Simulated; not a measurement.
# O16Te4Se4, a composed functional: a self-consistent calculation at fixed positions

Program: an electronic-structure code (development build), plane waves with its own PAW datasets. The cell is disordered. It was generated, and needn't be a real material.

## Input

Lengths are in Å, energies in eV and positions fractional. Keys for the starting density, mixing and convergence are left out.

```yaml
crystal:
  lattice:
    - [7.113002, -0.16411, -1.222111]
    - [1.364129, 7.38367, 0.370068]
    - [-0.738555, -1.148196, 7.419958]
  atoms:
    - { symbol: O, position: [0.412457, 0.96532, 0.709467] }
    - { symbol: O, position: [0.549248, 0.421215, 0.926365] }
    - { symbol: Te, position: [0.297441, 0.711423, 0.983014] }
    - { symbol: Te, position: [0.03363, 0.903914, 0.237233] }
    - { symbol: O, position: [0.043419, 0.494411, 0.759185] }
    - { symbol: O, position: [0.868381, 0.426026, 0.491543] }
    - { symbol: O, position: [0.708927, 0.08291, 0.265979] }
    - { symbol: O, position: [0.296938, 0.302995, 0.771613] }
    - { symbol: O, position: [0.143916, 0.069358, 0.010713] }
    - { symbol: O, position: [0.373001, 0.736479, 0.391733] }
    - { symbol: O, position: [0.642986, 0.179227, 0.519731] }
    - { symbol: O, position: [0.472292, 0.403255, 0.623713] }
    - { symbol: Se, position: [0.715524, 0.69271, 0.175764] }
    - { symbol: Se, position: [0.982343, 0.164975, 0.701244] }
    - { symbol: Te, position: [0.178153, 0.266381, 0.385336] }
    - { symbol: Te, position: [0.513387, 0.413822, 0.27065] }
    - { symbol: O, position: [0.613386, 0.16399, 0.787914] }
    - { symbol: O, position: [0.921914, 0.674411, 0.946026] }
    - { symbol: O, position: [0.43296, 0.095007, 0.095178] }
    - { symbol: O, position: [0.132123, 0.544543, 0.185158] }
    - { symbol: O, position: [0.545329, 0.937144, 0.387042] }
    - { symbol: O, position: [0.877529, 0.377001, 0.094842] }
    - { symbol: Se, position: [0.685403, 0.715631, 0.638041] }
    - { symbol: Se, position: [0.13333, 0.717789, 0.580868] }
kpoints:
  mp_grid: { grid: [3, 3, 3], shift: [0.5, 0.5, 0.5] }
magnetization:
  spin_polarized: false
scf:
  occupations: { method: fermi_dirac, width: 0.0188 }
  lower_state_search: "off"
hamiltonian:
  pseudopotentials: { kind: paw }
  xc:
    exchange: { pbe: { weight: 1.0, kappa: 0.602, mu: 0.2172 } }
    correlation: lyp
basis:
  ecutwfc: 420
```

## Result

- Free energy: -58734.2741 eV per cell, -2447.2614 eV per atom (its zero depends on the PAW datasets)
- Energy extrapolated to zero smearing: -58734.2583 eV per cell
- Valence electrons: 224
- k-points at the start of the run: 14
- Spin: not polarised

Electrons near each atom are the smooth valence density's integral over a sphere (radii in Å: O 0.95, Te 1.40, Se 1.40). The spheres may overlap, only waves up to 11 Å⁻¹ are summed, and the values aren't ionic charges.

| Atom | Electrons |
|---|---|
| O 1 | 5.17 |
| O 2 | 5.20 |
| Te 3 | 13.63 |
| Te 4 | 13.72 |
| O 5 | 5.22 |
| O 6 | 5.29 |
| O 7 | 5.26 |
| O 8 | 5.17 |
| O 9 | 5.28 |
| O 10 | 5.32 |
| O 11 | 5.20 |
| O 12 | 5.22 |
| Se 13 | 14.54 |
| Se 14 | 14.30 |
| Te 15 | 13.60 |
| Te 16 | 13.58 |
| O 17 | 5.09 |
| O 18 | 5.27 |
| O 19 | 5.18 |
| O 20 | 5.30 |
| O 21 | 5.18 |
| O 22 | 5.19 |
| Se 23 | 14.28 |
| Se 24 | 14.53 |

Long-wave Fourier components of the smooth valence density, as the integral over the cell of the density times exp(-iG·r), in electrons:

| h k l | d, Å | Re | Im |
|---|---|---|---|
| 0 1 0 | 7.408 | -13.1 | 9.48 |
| 0 0 1 | 7.260 | -13.1 | -10.5 |
| 1 0 0 | 6.920 | 1.53 | -7.53 |
| 1 0 -1 | 5.769 | -4.05 | -9.96 |
| 0 1 -1 | 5.418 | -9.60 | 9.16 |
| 1 1 0 | 5.397 | 4.46 | -0.15 |
| 0 1 1 | 4.980 | 4.73 | 8.63 |
| 1 1 -1 | 4.977 | 1.73 | 1.43 |
| 1 -1 0 | 4.774 | 7.88 | -6.39 |
| 1 0 1 | 4.487 | 2.92 | 2.55 |
| 1 -1 -1 | 4.219 | 8.90 | 2.64 |
| 1 1 1 | 3.885 | 10.2 | -5.70 |
| 1 -1 1 | 3.792 | -7.71 | -26.4 |
| 0 2 0 | 3.704 | -33.1 | -13.0 |

This state isn't known to be the ground state.
